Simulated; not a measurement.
# Cl, a composed functional: a self-consistent calculation at fixed positions

Program: an electronic-structure code (development build), plane waves with its own PAW datasets. The system is an isolated atom, molecule or cluster in a periodic box.

## Input

Lengths are in Å, energies in eV and positions fractional. Keys for the starting density, mixing and convergence are left out.

```yaml
crystal:
  lattice:
    - [10.6417, 0.0, 0.0]
    - [0.0, 10.8671, 0.0]
    - [0.0, 0.0, 10.882737]
  atoms:
    - { symbol: Cl, position: [0.037136, 0.765711, 0.687329] }
kpoints:
  mp_grid: { grid: [1, 1, 1], shift: [0.0, 0.0, 0.0] }
magnetization:
  spin_polarized: false
scf:
  occupations: { method: fermi_dirac }
  lower_state_search: "off"
hamiltonian:
  pseudopotentials: { kind: paw }
  xc:
    exchange: { pbe: { weight: 1.0, kappa: 1.075, mu: 0.1617 } }
    correlation: pbesol
basis:
  ecutwfc: 420
```

## Result

- Free energy: -1069.3028 eV per cell, -1069.3028 eV per atom (its zero depends on the PAW datasets)
- Energy extrapolated to zero smearing: -1069.1676 eV per cell
- Valence electrons: 7
- k-points at the start of the run: 1
- Spin: not polarised

Electrons near each atom are the smooth valence density's integral over a sphere (radii in Å: Cl 1.28). The spheres may overlap, only waves up to 11 Å⁻¹ are summed, and the values aren't ionic charges.

| Atom | Electrons |
|---|---|
| Cl 1 | 5.82 |

Long-wave Fourier components of the smooth valence density, as its integral over the cell times exp(-iG·r), in electrons:

| h k l | d, Å | Re | Im |
|---|---|---|---|
| 0 0 1 | 10.883 | -2.53 | 6.10 |
| 0 1 0 | 10.867 | 0.65 | 6.58 |
| 1 0 0 | 10.642 | 6.42 | -1.52 |
| 0 1 1 | 7.690 | -5.97 | -1.81 |
| 0 1 -1 | 7.690 | 5.50 | -2.95 |
| 1 0 1 | 7.609 | -0.99 | 6.15 |
| 1 0 -1 | 7.609 | -3.65 | -5.04 |
| 1 1 0 | 7.603 | 2.03 | 5.88 |
| 1 -1 0 | 7.603 | -0.84 | -6.17 |
| 1 1 1 | 6.233 | -5.87 | -0.36 |
| 1 1 -1 | 6.233 | 4.40 | -3.91 |
| 1 -1 1 | 6.233 | 5.69 | 1.51 |
| 1 -1 -1 | 6.233 | -5.08 | 2.97 |
| 0 0 2 | 5.441 | -3.94 | -3.95 |

This state isn't known to be the ground state.
